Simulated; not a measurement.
# Cl4N4Ti4, PBE: a self-consistent calculation at fixed positions

Program: an electronic-structure code (development build), plane waves with its own PAW datasets. The cell is strained, with displaced atoms. It was generated, and needn't be a real material.

## Input

Lengths are in Å, energies in eV and positions fractional. Keys for the starting density, mixing and convergence are left out.

```yaml
crystal:
  lattice:
    - [3.951158, 3.261768, 0.009816]
    - [-4.001138, 3.322164, 0.0636]
    - [-0.053299, 0.087917, 7.689289]
  atoms:
    - { symbol: Cl, position: [0.983145, 0.975529, 0.320885] }
    - { symbol: Cl, position: [0.546643, 0.49263, 0.314983] }
    - { symbol: Cl, position: [0.486444, 0.03204, 0.670657] }
    - { symbol: Cl, position: [0.015812, 0.489707, 0.677054] }
    - { symbol: "N", position: [0.000254, 0.001072, 0.938767] }
    - { symbol: "N", position: [0.514228, 0.509519, 0.94661] }
    - { symbol: "N", position: [0.497209, 0.992323, 0.055295] }
    - { symbol: "N", position: [0.002652, 0.487609, 0.059254] }
    - { symbol: Ti, position: [0.249688, 0.256748, 0.094623] }
    - { symbol: Ti, position: [0.742385, 0.744492, 0.109877] }
    - { symbol: Ti, position: [0.764349, 0.22904, 0.897614] }
    - { symbol: Ti, position: [0.281134, 0.759289, 0.896625] }
kpoints:
  mp_grid: { grid: [4, 4, 3], shift: [0.0, 0.0, 0.5] }
magnetization:
  spin_polarized: false
scf:
  occupations: { method: fermi_dirac }
  lower_state_search: "off"
hamiltonian:
  pseudopotentials: { kind: paw }
  xc: pbe
basis:
  ecutwfc: 420
```

## Result

- Free energy: -15870.0871 eV per cell, -1322.5073 eV per atom (its zero depends on the PAW datasets)
- Energy extrapolated to zero smearing: -15870.0859 eV per cell
- Valence electrons: 96
- k-points at the start of the run: 26
- Spin: not polarised

Electrons near each atom are the smooth valence density's integral over a sphere (radii in Å: Cl 1.28, N 1.02, Ti 1.40). The spheres may overlap, only waves up to 11 Å⁻¹ are summed, and the values aren't ionic charges.

| Atom | Electrons |
|---|---|
| Cl 1 | 6.30 |
| Cl 2 | 6.35 |
| Cl 3 | 6.28 |
| Cl 4 | 6.27 |
| N 5 | 4.97 |
| N 6 | 4.97 |
| N 7 | 5.01 |
| N 8 | 4.92 |
| Ti 9 | 11.55 |
| Ti 10 | 11.77 |
| Ti 11 | 11.65 |
| Ti 12 | 11.56 |

Long-wave Fourier components of the smooth valence density, as its integral over the cell times exp(-iG·r), in electrons:

| h k l | d, Å | Re | Im |
|---|---|---|---|
| 0 0 1 | 7.687 | 41.4 | -0.17 |
| 0 1 0 | 5.108 | 0.92 | -0.68 |
| 1 0 0 | 5.033 | -1.15 | 1.55 |
| 0 1 1 | 4.306 | 2.69 | 1.62 |
| 1 0 1 | 4.228 | 1.84 | -0.75 |
| 0 1 -1 | 4.204 | -1.64 | -1.69 |
| 1 0 -1 | 4.194 | -4.31 | -0.33 |
| 1 -1 0 | 3.975 | 0.29 | 1.73 |
| 0 0 2 | 3.844 | 10.3 | -0.52 |
| 1 -1 -1 | 3.551 | 2.96 | 32.6 |
| 1 -1 1 | 3.512 | -1.65 | -24.4 |
| 1 1 0 | 3.291 | -0.49 | -2.39 |
| 0 1 2 | 3.110 | -0.33 | 1.30 |
| 1 0 2 | 3.068 | -2.29 | -1.53 |

This state isn't known to be the ground state.
